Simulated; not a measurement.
# C2Li2, PBE: a self-consistent calculation at fixed positions

Program: an electronic-structure code (development build), plane waves with its own PAW datasets. The cell is strained, with displaced atoms. It was generated, and needn't be a real material.

## Input

Lengths are in Å, energies in eV and positions fractional. Keys for the starting density, mixing and convergence are left out.

```yaml
crystal:
  lattice:
    - [-1.786206, 2.367401, 2.661989]
    - [3.58071, 0.00269, 0.003185]
    - [1.789765, 2.373856, -2.665336]
  atoms:
    - { symbol: C, position: [0.111398, 0.972108, 0.12474] }
    - { symbol: C, position: [0.858019, 0.973661, 0.855105] }
    - { symbol: Li, position: [0.742956, 0.205477, 0.242254] }
    - { symbol: Li, position: [0.28765, 0.824014, 0.742788] }
kpoints:
  mp_grid: { grid: [5, 6, 5], shift: [0.0, 0.5, 0.0] }
magnetization:
  spin_polarized: false
scf:
  occupations: { method: fermi_dirac }
  lower_state_search: "off"
hamiltonian:
  pseudopotentials: { kind: paw }
  xc: pbe
basis:
  ecutwfc: 420
```

## Result

- Free energy: -911.1037 eV per cell, -227.7759 eV per atom (its zero depends on the PAW datasets)
- Energy extrapolated to zero smearing: -911.1037 eV per cell
- Valence electrons: 14
- k-points at the start of the run: 75
- Spin: not polarised

Electrons near each atom are the smooth valence density's integral over a sphere (radii in Å: C 1.06, Li 1.40). The spheres may overlap, only waves up to 11 Å⁻¹ are summed, and the values aren't ionic charges.

| Atom | Electrons |
|---|---|
| C 1 | 4.29 |
| C 2 | 4.31 |
| Li 3 | 3.05 |
| Li 4 | 3.12 |

Long-wave Fourier components of the smooth valence density, as its integral over the cell times exp(-iG·r), in electrons:

| h k l | d, Å | Re | Im |
|---|---|---|---|
| 0 0 1 | 3.545 | 3.61 | 0.23 |
| 1 0 0 | 3.540 | 3.24 | 0.43 |
| 0 1 0 | 2.975 | 6.12 | 0.71 |
| 1 -1 -1 | 2.970 | 3.92 | -0.62 |
| 0 1 1 | 2.860 | -0.54 | 0.84 |
| 1 -1 0 | 2.855 | -0.48 | -0.20 |
| 1 0 -1 | 2.665 | 0.78 | 0.64 |
| 1 0 1 | 2.371 | 3.03 | -0.20 |
| 0 1 -1 | 1.951 | 4.25 | -0.24 |
| 1 1 0 | 1.950 | 4.09 | -0.06 |
| 1 -1 -2 | 1.949 | 4.25 | -0.57 |
| 2 -1 -1 | 1.946 | 4.54 | -0.49 |
| 0 1 2 | 1.855 | -1.22 | -0.03 |
| 1 1 1 | 1.854 | 1.33 | -0.22 |

This state isn't known to be the ground state.
